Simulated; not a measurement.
# CuEr, a composed functional: a self-consistent calculation at fixed positions

Program: an electronic-structure code (development build), plane waves with its own PAW datasets. The cell matches entry 1524171 of the Crystallography Open Database, at 1.005 times its volume per atom.

## Input

Lengths are in Å, energies in eV and positions fractional. Keys for the starting density, mixing and convergence are left out.

```yaml
crystal:
  lattice:
    - [3.434699, 0.0, 0.0]
    - [0.0, 3.434699, 0.0]
    - [0.0, 0.0, 3.434699]
  atoms:
    - { symbol: Cu, position: [0.0, 0.0, 0.0] }
    - { symbol: Er, position: [0.5, 0.5, 0.5] }
kpoints:
  mp_grid: { grid: [3, 3, 3], shift: [0, 0, 0] }
magnetization:
  spin_polarized: false
scf:
  occupations: { method: fermi_dirac, width: 0.0419 }
hamiltonian:
  pseudopotentials: { kind: paw }
  xc: { exchange: pbesol, correlation: pbesol, exx: { coeff: 0.367 } }
basis:
  ecutwfc: 420
```

## Result

The hybrid ran on the mesh above. Its free energy and density were then corrected to a 5×5×5 mesh, by adding the change that a PBEsol run showed between the two meshes.

- Free energy: -18616.3730 eV per cell, -9308.1865 eV per atom (its zero depends on the PAW datasets)
- Valence electrons: 41
- Spin: not polarised

Electrons near each atom are the smooth valence density's integral over a sphere (radii in Å: Cu 1.40, Er 1.40). The spheres may overlap, only waves up to 11 Å⁻¹ are summed, and the values aren't ionic charges.

| Atom | Electrons |
|---|---|
| Cu 1 | 18.55 |
| Er 2 | 20.12 |

Long-wave Fourier components of the smooth valence density, as its integral over the cell times exp(-iG·r), in electrons:

| h k l | d, Å | Re | Im |
|---|---|---|---|
| 0 0 1 | 3.435 | -0.32 | 0.00 |
| 0 1 0 | 3.435 | -0.36 | 0.00 |
| 1 0 0 | 3.435 | -0.31 | 0.00 |
| 0 1 1 | 2.429 | 25.7 | 0.00 |
| 0 1 -1 | 2.429 | 25.7 | 0.00 |
| 1 0 1 | 2.429 | 25.6 | 0.00 |
| 1 0 -1 | 2.429 | 25.6 | 0.00 |
| 1 1 0 | 2.429 | 25.7 | 0.00 |
| 1 -1 0 | 2.429 | 25.7 | 0.00 |
| 1 1 1 | 1.983 | 1.04 | 0.00 |
| 1 1 -1 | 1.983 | 1.04 | 0.00 |
| 1 -1 1 | 1.983 | 1.04 | 0.00 |
| 1 -1 -1 | 1.983 | 1.04 | 0.00 |
| 0 0 2 | 1.717 | 18.5 | 0.00 |

A later search on this cell and these settings reached a lower state, so the state above isn't the ground state.
